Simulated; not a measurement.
# Ti5Cr5, LDA: a self-consistent calculation at fixed positions

Program: an electronic-structure code (development build), plane waves with its own PAW datasets. The cell is a known structure type with other elements put in, at an estimated volume. It was generated, and needn't be a real material.

## Input

Lengths are in Å, energies in eV and positions fractional. Keys for the starting density, mixing and convergence are left out.

```yaml
crystal:
  lattice:
    - [0.0, 4.09853293, 0.0]
    - [4.93695049, -2.04926697, 3.45105518]
    - [4.93647098, 2.04926697, -3.45105518]
  atoms:
    - { symbol: Ti, position: [0.0, 0.0, 0.0] }
    - { symbol: Ti, position: [0.016, 0.272, 0.24] }
    - { symbol: Ti, position: [0.984, 0.728, 0.76] }
    - { symbol: Ti, position: [0.337, 0.446, 0.772] }
    - { symbol: Ti, position: [0.663, 0.554, 0.228] }
    - { symbol: Cr, position: [0.0, 0.5, 0.5] }
    - { symbol: Cr, position: [0.698, 0.853, 0.457] }
    - { symbol: Cr, position: [0.302, 0.147, 0.543] }
    - { symbol: Cr, position: [0.395, 0.777, 0.987] }
    - { symbol: Cr, position: [0.605, 0.223, 0.013] }
kpoints:
  mp_grid: { grid: [5, 3, 3], shift: [0.0, 0.5, 0.5] }
magnetization:
  spin_polarized: false
scf:
  occupations: { method: fermi_dirac }
  lower_state_search: "off"
hamiltonian:
  pseudopotentials: { kind: paw }
  xc: lda
basis:
  ecutwfc: 420
```

## Result

- Free energy: -28860.0996 eV per cell, -2886.0100 eV per atom (its zero depends on the PAW datasets)
- Energy extrapolated to zero smearing: -28859.8358 eV per cell
- Valence electrons: 130
- k-points at the start of the run: 23
- Spin: not polarised

Electrons near each atom are the smooth valence density's integral over a sphere (radii in Å: Ti 1.40, Cr 1.40). The spheres may overlap, only waves up to 11 Å⁻¹ are summed, and the values aren't ionic charges.

| Atom | Electrons |
|---|---|
| Ti 1 | 11.71 |
| Ti 2 | 11.58 |
| Ti 3 | 11.58 |
| Ti 4 | 11.48 |
| Ti 5 | 11.48 |
| Cr 6 | 13.70 |
| Cr 7 | 13.54 |
| Cr 8 | 13.54 |
| Cr 9 | 13.71 |
| Cr 10 | 13.71 |

Long-wave Fourier components of the smooth valence density, as its integral over the cell times exp(-iG·r), in electrons:

| h k l | d, Å | Re | Im |
|---|---|---|---|
| 0 1 0 | 5.657 | -5.17 | 0.00 |
| 0 0 1 | 5.657 | 2.82 | 0.00 |
| 0 1 1 | 4.937 | -0.56 | 0.00 |
| 1 0 1 | 3.785 | 6.81 | 0.00 |
| 1 -1 0 | 3.785 | 6.81 | 0.00 |
| 1 0 0 | 3.524 | 3.46 | 0.00 |
| 1 -1 1 | 3.524 | 3.46 | 0.00 |
| 0 1 -1 | 3.451 | 15.8 | 0.00 |
| 0 2 1 | 2.971 | -14.9 | 0.00 |
| 0 1 2 | 2.971 | 14.8 | 0.00 |
| 1 1 1 | 2.868 | 17.0 | 0.00 |
| 1 -2 0 | 2.868 | 17.0 | 0.00 |
| 1 0 2 | 2.868 | -13.8 | 0.00 |
| 1 -1 -1 | 2.868 | -13.8 | 0.00 |

This state isn't known to be the ground state.
